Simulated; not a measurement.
# Cu4Sb2, PBE: a self-consistent calculation at fixed positions

Program: an electronic-structure code (development build), plane waves with its own PAW datasets. The cell is a known structure type with other elements put in, at an estimated volume. It was generated, and needn't be a real material.

## Input

Lengths are in Å, energies in eV and positions fractional. Keys for the starting density, mixing and convergence are left out.

```yaml
crystal:
  lattice:
    - [2.202635, 3.815072, 0.0]
    - [-2.202635, 3.815072, 0.0]
    - [0.0, 0.0, 5.368021]
  atoms:
    - { symbol: Cu, position: [0.3333, 0.3334, 0.25] }
    - { symbol: Cu, position: [0.6666, 0.6667, 0.75] }
    - { symbol: Cu, position: [0.0, 0.0, 0.0] }
    - { symbol: Cu, position: [0.0, 0.0, 0.5] }
    - { symbol: Sb, position: [0.3333, 0.3334, 0.75] }
    - { symbol: Sb, position: [0.6666, 0.6667, 0.25] }
kpoints:
  mp_grid: { grid: [5, 5, 4], shift: [0.0, 0.0, 0.5] }
magnetization:
  spin_polarized: false
scf:
  occupations: { method: fermi_dirac }
  lower_state_search: "off"
hamiltonian:
  pseudopotentials: { kind: paw }
  xc: pbe
basis:
  ecutwfc: 420
```

## Result

- Free energy: -39467.8359 eV per cell, -6577.9726 eV per atom (its zero depends on the PAW datasets)
- Energy extrapolated to zero smearing: -39467.7845 eV per cell
- Valence electrons: 106
- k-points at the start of the run: 18
- Spin: not polarised

Electrons near each atom are the smooth valence density's integral over a sphere (radii in Å: Cu 1.40, Sb 1.40). The spheres may overlap, only waves up to 11 Å⁻¹ are summed, and the values aren't ionic charges.

| Atom | Electrons |
|---|---|
| Cu 1 | 18.84 |
| Cu 2 | 18.84 |
| Cu 3 | 18.44 |
| Cu 4 | 18.44 |
| Sb 5 | 13.29 |
| Sb 6 | 13.29 |

Long-wave Fourier components of the smooth valence density, as the integral over the cell of the density times exp(-iG·r), in electrons:

| h k l | d, Å | Re | Im |
|---|---|---|---|
| 1 0 0 | 3.815 | 5.42 | -0.01 |
| 0 1 0 | 3.815 | 5.42 | 0.01 |
| 1 1 0 | 3.815 | 5.43 | 0.00 |
| 1 0 1 | 3.110 | -9.82 | 0.00 |
| 1 0 -1 | 3.110 | 9.82 | 0.00 |
| 0 1 1 | 3.110 | -9.82 | 0.00 |
| 0 1 -1 | 3.110 | 9.82 | 0.00 |
| 1 1 1 | 3.110 | 9.82 | 0.00 |
| 1 1 -1 | 3.110 | -9.82 | 0.00 |
| 0 0 2 | 2.684 | -16.1 | 0.00 |
| 1 -1 0 | 2.203 | 61.9 | 0.02 |
| 2 1 0 | 2.203 | 61.9 | 0.01 |
| 1 2 0 | 2.203 | 61.9 | -0.01 |
| 1 0 2 | 2.195 | 43.1 | 0.01 |

This state isn't known to be the ground state.
